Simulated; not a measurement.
# Ag8As4, PBE: a self-consistent calculation at fixed positions

Program: an electronic-structure code (development build), plane waves with its own PAW datasets. The cell is disordered. It was generated, and needn't be a real material.

## Input

Lengths are in Å, energies in eV and positions fractional. Keys for the starting density, mixing and convergence are left out.

```yaml
crystal:
  lattice:
    - [6.149937, 0.941767, -0.359474]
    - [-0.273762, 6.359488, -0.477346]
    - [0.990829, 0.804562, 6.28037]
  atoms:
    - { symbol: Ag, position: [0.46074, 0.199206, 0.473932] }
    - { symbol: Ag, position: [0.456545, 0.766376, 0.605604] }
    - { symbol: Ag, position: [0.970947, 0.918039, 0.373923] }
    - { symbol: Ag, position: [0.870767, 0.372532, 0.396478] }
    - { symbol: Ag, position: [0.880342, 0.599846, 0.998235] }
    - { symbol: Ag, position: [0.541478, 0.388334, 0.85472] }
    - { symbol: Ag, position: [0.336311, 0.581112, 0.23912] }
    - { symbol: Ag, position: [0.639565, 0.001509, 0.087966] }
    - { symbol: As, position: [0.151992, 0.488524, 0.652449] }
    - { symbol: As, position: [0.185832, 0.877165, 0.957635] }
    - { symbol: As, position: [0.17383, 0.257038, 0.068532] }
    - { symbol: As, position: [0.924443, 0.135717, 0.755775] }
kpoints:
  mp_grid: { grid: [3, 3, 3], shift: [0.0, 0.0, 0.0] }
magnetization:
  spin_polarized: false
scf:
  occupations: { method: fermi_dirac }
  lower_state_search: "off"
hamiltonian:
  pseudopotentials: { kind: paw }
  xc: pbe
basis:
  ecutwfc: 420
```

## Result

- Free energy: -80145.4840 eV per cell, -6678.7903 eV per atom (its zero depends on the PAW datasets)
- Energy extrapolated to zero smearing: -80145.4060 eV per cell
- Valence electrons: 212
- k-points at the start of the run: 14
- Spin: not polarised

Electrons near each atom are the smooth valence density's integral over a sphere (radii in Å: Ag 1.40, As 1.40). The spheres may overlap, only waves up to 11 Å⁻¹ are summed, and the values aren't ionic charges.

| Atom | Electrons |
|---|---|
| Ag 1 | 17.99 |
| Ag 2 | 17.96 |
| Ag 3 | 17.91 |
| Ag 4 | 18.01 |
| Ag 5 | 18.03 |
| Ag 6 | 18.05 |
| Ag 7 | 18.02 |
| Ag 8 | 17.94 |
| As 9 | 13.94 |
| As 10 | 13.97 |
| As 11 | 13.96 |
| As 12 | 13.91 |

Long-wave Fourier components of the smooth valence density, as its integral over the cell times exp(-iG·r), in electrons:

| h k l | d, Å | Re | Im |
|---|---|---|---|
| 0 0 1 | 6.363 | 5.25 | -4.79 |
| 0 1 0 | 6.339 | -10.2 | -11.1 |
| 1 0 0 | 6.154 | 2.87 | -7.73 |
| 1 0 1 | 4.691 | 8.33 | -3.47 |
| 1 1 0 | 4.676 | 13.2 | 12.1 |
| 0 1 1 | 4.566 | 5.40 | 0.10 |
| 0 1 -1 | 4.419 | -3.93 | 13.0 |
| 1 0 -1 | 4.197 | 4.94 | 10.6 |
| 1 -1 0 | 4.195 | -8.34 | 9.86 |
| 1 1 1 | 3.979 | 2.48 | 11.3 |
| 1 -1 1 | 3.592 | 11.6 | -14.3 |
| 1 1 -1 | 3.587 | -22.9 | -6.15 |
| 1 -1 -1 | 3.418 | 7.70 | -13.2 |
| 0 0 2 | 3.181 | 23.4 | 5.13 |

This state isn't known to be the ground state.
